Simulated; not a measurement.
# LiAg2In, a composed functional: a self-consistent calculation at fixed positions

Program: an electronic-structure code (development build), plane waves with its own PAW datasets. The cell is a known structure type with other elements put in, at an estimated volume, with no exact symmetry. It was generated, and needn't be a real material.

## Input

Lengths are in Å, energies in eV and positions fractional. Keys for the starting density, mixing and convergence are left out.

```yaml
crystal:
  lattice:
    - [-0.02690375, 3.37291195, 3.41190085]
    - [3.22750711, 0.09892382, 3.28607328]
    - [3.26108904, 3.28066631, 0.06534189]
  atoms:
    - { symbol: Li, position: [0.066866, 0.992493, 0.990422] }
    - { symbol: Ag, position: [0.339906, 0.186358, 0.24823] }
    - { symbol: Ag, position: [0.790772, 0.798707, 0.658273] }
    - { symbol: In, position: [0.467006, 0.573954, 0.542457] }
kpoints:
  mp_grid: { grid: [3, 3, 3], shift: [0, 0, 0] }
magnetization:
  spin_polarized: false
scf:
  occupations: { method: fermi_dirac }
hamiltonian:
  pseudopotentials: { kind: paw }
  xc: { preset: r2scan0, exx: 0.331 }
basis:
  ecutwfc: 500
```

## Result

The hybrid ran on the mesh above. Its free energy and density were then corrected to a 5×5×5 mesh, by adding the change that an r2SCAN run showed between the two meshes.

- Free energy: -21022.6389 eV per cell, -5255.6597 eV per atom (its zero depends on the PAW datasets)
- Valence electrons: 54
- k-points at the start of the run: 14
- Spin: not polarised

Electrons near each atom are the smooth valence density's integral over a sphere (radii in Å: Li 1.40, Ag 1.40, In 1.40). The spheres may overlap, only waves up to 11 Å⁻¹ are summed, and the values aren't ionic charges.

| Atom | Electrons |
|---|---|
| Li 1 | 2.80 |
| Ag 2 | 18.32 |
| Ag 3 | 18.19 |
| In 4 | 11.76 |

Long-wave Fourier components of the smooth valence density, as the integral over the cell of the density times exp(-iG·r), in electrons:

| h k l | d, Å | Re | Im |
|---|---|---|---|
| 1 0 0 | 3.884 | -11.2 | -0.95 |
| 1 1 1 | 3.842 | -3.40 | 3.72 |
| 0 0 1 | 3.743 | -14.3 | 0.11 |
| 0 1 0 | 3.692 | 4.15 | 4.58 |
| 1 1 0 | 3.312 | -15.0 | 6.63 |
| 1 0 1 | 3.273 | -14.2 | 1.66 |
| 0 1 1 | 3.257 | -17.2 | -14.2 |
| 2 1 1 | 2.398 | 24.8 | -12.3 |
| 1 0 -1 | 2.344 | 21.9 | -11.1 |
| 1 1 2 | 2.312 | 23.7 | -0.31 |
| 1 -1 0 | 2.306 | 21.5 | -4.86 |
| 1 2 1 | 2.301 | 23.8 | -5.59 |
| 0 1 -1 | 2.263 | 22.2 | -4.95 |
| 2 1 0 | 2.034 | -4.38 | -0.28 |

This state isn't known to be the ground state.
